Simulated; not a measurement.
# LaGe2Au2, a composed functional: a self-consistent calculation at fixed positions

Program: an electronic-structure code (development build), plane waves with its own PAW datasets. The cell is a known structure type with other elements put in, at an estimated volume. It was generated, and needn't be a real material.

## Input

Lengths are in Å, energies in eV and positions fractional. Keys for the starting density, mixing and convergence are left out.

```yaml
crystal:
  lattice:
    - [0.0, 4.383273, 0.0]
    - [4.383273, 0.0, 0.0]
    - [2.191637, 2.191637, -5.144308]
  atoms:
    - { symbol: La, position: [0.0, 0.0, 0.0] }
    - { symbol: Ge, position: [0.39, 0.39, 0.22] }
    - { symbol: Ge, position: [0.61, 0.61, 0.78] }
    - { symbol: Au, position: [0.75, 0.25, 0.5] }
    - { symbol: Au, position: [0.25, 0.75, 0.5] }
kpoints:
  mp_grid: { grid: [5, 5, 4], shift: [0.0, 0.0, 0.5] }
magnetization:
  spin_polarized: false
scf:
  occupations: { method: fermi_dirac }
  lower_state_search: "off"
hamiltonian:
  pseudopotentials: { kind: paw }
  xc:
    exchange: { pbe: { weight: 1.0, kappa: 0.901, mu: 0.2644 } }
    correlation: lyp
basis:
  ecutwfc: 420
```

## Result

- Free energy: -41347.5034 eV per cell, -8269.5007 eV per atom (its zero depends on the PAW datasets)
- Energy extrapolated to zero smearing: -41347.4880 eV per cell
- Valence electrons: 77
- k-points at the start of the run: 30
- Spin: not polarised

Electrons near each atom are the smooth valence density's integral over a sphere (radii in Å: La 1.40, Ge 1.40, Au 1.40). The spheres may overlap, only waves up to 11 Å⁻¹ are summed, and the values aren't ionic charges.

| Atom | Electrons |
|---|---|
| La 1 | 8.25 |
| Ge 2 | 13.32 |
| Ge 3 | 13.32 |
| Au 4 | 18.03 |
| Au 5 | 18.03 |

Long-wave Fourier components of the smooth valence density, as its integral over the cell times exp(-iG·r), in electrons:

| h k l | d, Å | Re | Im |
|---|---|---|---|
| 0 0 1 | 5.144 | -19.9 | 0.00 |
| 0 1 0 | 4.033 | -11.2 | 0.00 |
| 0 1 1 | 4.033 | -11.2 | 0.00 |
| 1 0 0 | 4.033 | -11.2 | 0.00 |
| 1 0 1 | 4.033 | -11.2 | 0.00 |
| 1 1 1 | 3.099 | -0.24 | 0.00 |
| 1 -1 0 | 3.099 | -0.24 | 0.00 |
| 0 1 2 | 2.701 | 12.0 | 0.00 |
| 0 1 -1 | 2.701 | 12.0 | 0.00 |
| 1 0 2 | 2.701 | 12.0 | 0.00 |
| 1 0 -1 | 2.701 | 12.0 | 0.00 |
| 1 1 0 | 2.655 | 27.4 | 0.00 |
| 1 1 2 | 2.655 | 27.4 | 0.00 |
| 1 -1 1 | 2.655 | 27.4 | 0.00 |

This state isn't known to be the ground state.
